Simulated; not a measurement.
# CrN, PBE: a self-consistent calculation at fixed positions

Program: an electronic-structure code (development build), plane waves with its own PAW datasets. The cell is a known structure type with other elements put in, at an estimated volume. It was generated, and needn't be a real material.

## Input

Lengths are in Å, energies in eV and positions fractional. Keys for the starting density, mixing and convergence are left out.

```yaml
crystal:
  lattice:
    - [0.0, 2.0853909, 2.0853909]
    - [2.0853909, 0.0, 2.0853909]
    - [2.0853909, 2.0853909, 0.0]
  atoms:
    - { symbol: Cr, position: [0.0, 0.0, 0.0], spin: 3.0 }
    - { symbol: "N", position: [0.5, 0.5, 0.5] }
kpoints:
  mp_grid: { grid: [7, 7, 7], shift: [0.0, 0.0, 0.0] }
magnetization:
  spin_polarized: true
scf:
  occupations: { method: gaussian, width: 0.0818 }
hamiltonian:
  pseudopotentials: { kind: paw }
  xc: pbe
basis:
  ecutwfc: 420
```

## Result

- Free energy: -3762.4273 eV per cell, -1881.2137 eV per atom (its zero depends on the PAW datasets)
- Energy extrapolated to zero smearing: -3762.4220 eV per cell
- Valence electrons: 19
- k-points at the start of the run: 20
- Spin: collinear
- Total spin moment of the cell: about 2.4 μB

Electrons near each atom are the smooth valence density's integral over a sphere (radii in Å: Cr 1.40, N 1.02). The spheres may overlap, only waves up to 11 Å⁻¹ are summed, and the values aren't ionic charges. The spin moments are the program's own, from other spheres that don't overlap.

| Atom | Electrons | Spin moment, μB |
|---|---|---|
| Cr 1 | 13.97 | 2.12 |
| N 2 | 4.99 | -0.04 |

Long-wave Fourier components of the smooth valence density, as its integral over the cell times exp(-iG·r), in electrons:

| h k l | d, Å | Re | Im |
|---|---|---|---|
| 0 0 1 | 2.408 | 5.20 | 0.00 |
| 0 1 0 | 2.408 | 5.20 | 0.00 |
| 1 0 0 | 2.408 | 5.20 | 0.00 |
| 1 1 1 | 2.408 | 5.20 | 0.00 |
| 0 1 1 | 2.085 | 9.13 | 0.00 |
| 1 0 1 | 2.085 | 9.13 | 0.00 |
| 1 1 0 | 2.085 | 9.13 | 0.00 |
| 0 1 -1 | 1.475 | 5.34 | 0.00 |
| 1 0 -1 | 1.475 | 5.34 | 0.00 |
| 1 1 2 | 1.475 | 5.34 | 0.00 |
| 1 2 1 | 1.475 | 5.34 | 0.00 |
| 1 -1 0 | 1.475 | 5.34 | 0.00 |
| 2 1 1 | 1.475 | 5.34 | 0.00 |
| 0 1 2 | 1.258 | 2.62 | 0.00 |

This state isn't known to be the ground state.
